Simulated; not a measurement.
# Ru2F6, r2SCAN with spin-orbit coupling: a self-consistent calculation at fixed positions

Program: an electronic-structure code (development build), plane waves with its own PAW datasets. The cell is a known structure type with other elements put in, at an estimated volume. It was generated, and needn't be a real material.

## Input

Lengths are in Å, energies in eV and positions fractional. Keys for the starting density, mixing and convergence are left out.

```yaml
crystal:
  lattice:
    - [2.453819, -4.522205, 0.0]
    - [2.453819, -1.595356, -4.231449]
    - [5.393941, 0.0, 0.0]
  atoms:
    - { symbol: Ru, position: [0.0, 0.0, 0.0], spin: 2, spin_axis: [1.0, 0.0, 0.0] }
    - { symbol: Ru, position: [0.5, 0.5, 0.5], spin: 2, spin_axis: [1.0, 0.0, 0.0] }
    - { symbol: F, position: [0.35, 0.75, 0.75] }
    - { symbol: F, position: [0.15, 0.35, 0.75] }
    - { symbol: F, position: [0.75, 0.15, 0.75] }
    - { symbol: F, position: [0.65, 0.25, 0.25] }
    - { symbol: F, position: [0.85, 0.65, 0.25] }
    - { symbol: F, position: [0.25, 0.85, 0.25] }
kpoints:
  mp_grid: { grid: [4, 4, 4], shift: [0.0, 0.0, 0.0] }
magnetization:
  noncollinear: true
  spin_orbit: true
scf:
  occupations: { method: fermi_dirac }
hamiltonian:
  pseudopotentials: { kind: paw_fr }
  xc: r2scan
basis:
  ecutwfc: 500
```

## Result

- Free energy: -16623.5888 eV per cell, -2077.9486 eV per atom (its zero depends on the PAW datasets)
- Energy extrapolated to zero smearing: -16623.5266 eV per cell
- Valence electrons: 74
- k-points at the start of the run: 24
- Spin: spinor wavefunctions
- Total spin moment of the cell: about (2.0, 0.0, 0.0) μB

Electrons near each atom are the smooth valence density's integral over a sphere (radii in Å: Ru 1.40, F 0.96). The spheres may overlap, only waves up to 11 Å⁻¹ are summed, and the values aren't ionic charges. The spin moments are the program's own, under a smooth weight round each atom that overlaps its neighbours', so an atom can show some of a neighbour's spin and they needn't add up to the total.

| Atom | Electrons | Spin moment (x, y, z), μB |
|---|---|---|
| Ru 1 | 15.79 | 0.71, 0.00, 0.01 |
| Ru 2 | 15.79 | 0.71, 0.01, -0.01 |
| F 3 | 6.81 | 0.15, 0.00, 0.00 |
| F 4 | 6.81 | 0.15, 0.00, 0.00 |
| F 5 | 6.81 | 0.15, 0.00, 0.00 |
| F 6 | 6.81 | 0.15, 0.00, 0.00 |
| F 7 | 6.81 | 0.15, 0.00, 0.00 |
| F 8 | 6.81 | 0.15, 0.00, 0.00 |

Long-wave Fourier components of the smooth valence density, as its integral over the cell times exp(-iG·r), in electrons:

| h k l | d, Å | Re | Im |
|---|---|---|---|
| 0 1 1 | 3.719 | 29.5 | 0.00 |
| 1 0 1 | 3.719 | 29.5 | 0.00 |
| 1 1 0 | 3.719 | 29.5 | 0.00 |
| 1 0 -1 | 2.691 | 10.9 | 0.00 |
| 0 1 -1 | 2.691 | 10.9 | 0.00 |
| 1 1 2 | 2.691 | 10.9 | 0.00 |
| 1 -1 0 | 2.572 | 3.35 | 0.00 |
| 2 1 1 | 2.572 | 3.35 | 0.00 |
| 1 2 1 | 2.572 | 3.35 | 0.00 |
| 0 0 2 | 2.251 | -12.8 | 0.00 |
| 1 -1 1 | 2.234 | -18.9 | 0.00 |
| 1 -1 -1 | 2.234 | 18.9 | 0.00 |
| 1 2 0 | 2.234 | 18.9 | 0.00 |
| 2 1 0 | 2.234 | -18.9 | 0.00 |

This state isn't known to be the ground state.
